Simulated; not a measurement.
# Se4HgIn2, PBE: a self-consistent calculation at fixed positions

Program: an electronic-structure code (development build), plane waves with its own PAW datasets. The cell matches entry 1537377 of the Crystallography Open Database, at 1.039 times its volume per atom.

## Input

Lengths are in Å, energies in eV and positions fractional. Keys for the starting density, mixing and convergence are left out.

```yaml
crystal:
  lattice:
    - [0.0, 5.837855, 0.0]
    - [5.837855, 0.0, 0.0]
    - [2.918928, 2.918928, -5.975598]
  atoms:
    - { symbol: Se, position: [0.367, 0.407, 0.726] }
    - { symbol: Se, position: [0.593, 0.093, 0.274] }
    - { symbol: Se, position: [0.907, 0.867, 0.726] }
    - { symbol: Se, position: [0.133, 0.633, 0.274] }
    - { symbol: Hg, position: [0.0, 0.0, 0.0] }
    - { symbol: In, position: [0.75, 0.25, 0.5] }
    - { symbol: In, position: [0.5, 0.5, 0.0] }
kpoints:
  mp_grid: { grid: [4, 4, 3], shift: [0.5, 0.5, 0.5] }
magnetization:
  spin_polarized: false
scf:
  occupations: { method: fermi_dirac }
  lower_state_search: "off"
hamiltonian:
  pseudopotentials: { kind: paw }
  xc: pbe
basis:
  ecutwfc: 420
```

## Result

- Free energy: -46888.6219 eV per cell, -6698.3746 eV per atom (its zero depends on the PAW datasets)
- Energy extrapolated to zero smearing: -46888.6218 eV per cell
- Valence electrons: 110
- k-points at the start of the run: 24
- Spin: not polarised

Electrons near each atom are the smooth valence density's integral over a sphere (radii in Å: Se 1.40, Hg 1.40, In 1.40). The spheres may overlap, only waves up to 11 Å⁻¹ are summed, and the values aren't ionic charges.

| Atom | Electrons |
|---|---|
| Se 1 | 15.02 |
| Se 2 | 15.02 |
| Se 3 | 15.02 |
| Se 4 | 15.02 |
| Hg 5 | 18.64 |
| In 6 | 11.52 |
| In 7 | 11.46 |

Long-wave Fourier components of the smooth valence density, as its integral over the cell times exp(-iG·r), in electrons:

| h k l | d, Å | Re | Im |
|---|---|---|---|
| 0 0 1 | 5.976 | 8.85 | 0.00 |
| 0 1 0 | 5.245 | 6.38 | -5.14 |
| 0 1 1 | 5.245 | 6.38 | 5.14 |
| 1 0 0 | 5.245 | 6.38 | 5.14 |
| 1 0 1 | 5.245 | 6.38 | -5.14 |
| 1 1 1 | 4.128 | 14.4 | 0.00 |
| 1 -1 0 | 4.128 | 14.4 | 0.00 |
| 1 1 0 | 3.396 | 30.4 | 45.7 |
| 1 1 2 | 3.396 | 30.4 | -45.7 |
| 1 -1 1 | 3.396 | 30.4 | 45.7 |
| 1 -1 -1 | 3.396 | 30.4 | -45.7 |
| 0 1 2 | 3.291 | 5.35 | -11.0 |
| 0 1 -1 | 3.291 | 5.35 | 11.0 |
| 1 0 2 | 3.291 | 5.35 | 11.0 |

This state isn't known to be the ground state.
